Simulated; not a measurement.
# Se4Na4Cu3, PBEsol: a self-consistent calculation at fixed positions

Program: an electronic-structure code (development build), plane waves with its own PAW datasets. The cell is a crystal's, with a point defect. It was generated, and needn't be a real material.

## Input

Lengths are in Å, energies in eV and positions fractional. Keys for the starting density, mixing and convergence are left out.

```yaml
crystal:
  lattice:
    - [8.115081, -0.009175, 0.038367]
    - [-0.004588, 4.083565, 0.058591]
    - [0.03191, 0.097461, 6.820999]
  atoms:
    - { symbol: Se, position: [0.143623, 0.282585, 0.758464] }
    - { symbol: Se, position: [0.634168, 0.23684, 0.715158] }
    - { symbol: Se, position: [0.35579, 0.718506, 0.273513] }
    - { symbol: Se, position: [0.879807, 0.757527, 0.268529] }
    - { symbol: Na, position: [0.130432, 0.251356, 0.115237] }
    - { symbol: Na, position: [0.630963, 0.245501, 0.164844] }
    - { symbol: Na, position: [0.35128, 0.78695, 0.848358] }
    - { symbol: Na, position: [0.88337, 0.769773, 0.832052] }
    - { symbol: Cu, position: [0.847508, 0.235184, 0.507586] }
    - { symbol: Cu, position: [0.137674, 0.781758, 0.540425] }
    - { symbol: Cu, position: [0.648554, 0.766233, 0.498144] }
kpoints:
  mp_grid: { grid: [3, 5, 3], shift: [0.5, 0.0, 0.5] }
magnetization:
  spin_polarized: false
scf:
  occupations: { method: fermi_dirac }
  lower_state_search: "off"
hamiltonian:
  pseudopotentials: { kind: paw }
  xc: pbesol
total_charge: -1
basis:
  ecutwfc: 420
```

## Result

- Free energy: -47364.8660 eV per cell, -4305.8969 eV per atom (its zero depends on the PAW datasets)
- Energy extrapolated to zero smearing: -47364.8651 eV per cell
- Valence electrons: 158
- k-points at the start of the run: 23
- Spin: not polarised

Electrons near each atom are the smooth valence density's integral over a sphere (radii in Å: Se 1.40, Na 1.40, Cu 1.40). The spheres may overlap, only waves up to 11 Å⁻¹ are summed, and the values aren't ionic charges.

| Atom | Electrons |
|---|---|
| Se 1 | 15.19 |
| Se 2 | 15.23 |
| Se 3 | 15.04 |
| Se 4 | 15.12 |
| Na 5 | 8.48 |
| Na 6 | 8.31 |
| Na 7 | 8.39 |
| Na 8 | 8.36 |
| Cu 9 | 18.69 |
| Cu 10 | 18.43 |
| Cu 11 | 18.59 |

Long-wave Fourier components of the smooth valence density, as its integral over the cell times exp(-iG·r), in electrons:

| h k l | d, Å | Re | Im |
|---|---|---|---|
| 1 0 0 | 8.115 | 13.7 | 12.3 |
| 0 0 1 | 6.819 | -40.3 | 6.31 |
| 1 0 1 | 5.245 | -2.53 | -16.2 |
| 1 0 -1 | 5.196 | -10.2 | -23.8 |
| 0 1 0 | 4.082 | 5.72 | 15.7 |
| 2 0 0 | 4.057 | -22.1 | -16.5 |
| 1 -1 0 | 3.650 | -12.5 | 9.62 |
| 1 1 0 | 3.643 | 14.6 | -0.41 |
| 0 1 1 | 3.548 | 17.1 | -14.3 |
| 2 0 1 | 3.501 | 38.5 | 9.35 |
| 2 0 -1 | 3.472 | -16.0 | 15.5 |
| 0 1 -1 | 3.459 | -26.0 | -20.3 |
| 0 0 2 | 3.409 | -9.70 | -6.66 |
| 1 1 1 | 3.254 | -17.0 | 2.58 |

This state isn't known to be the ground state.
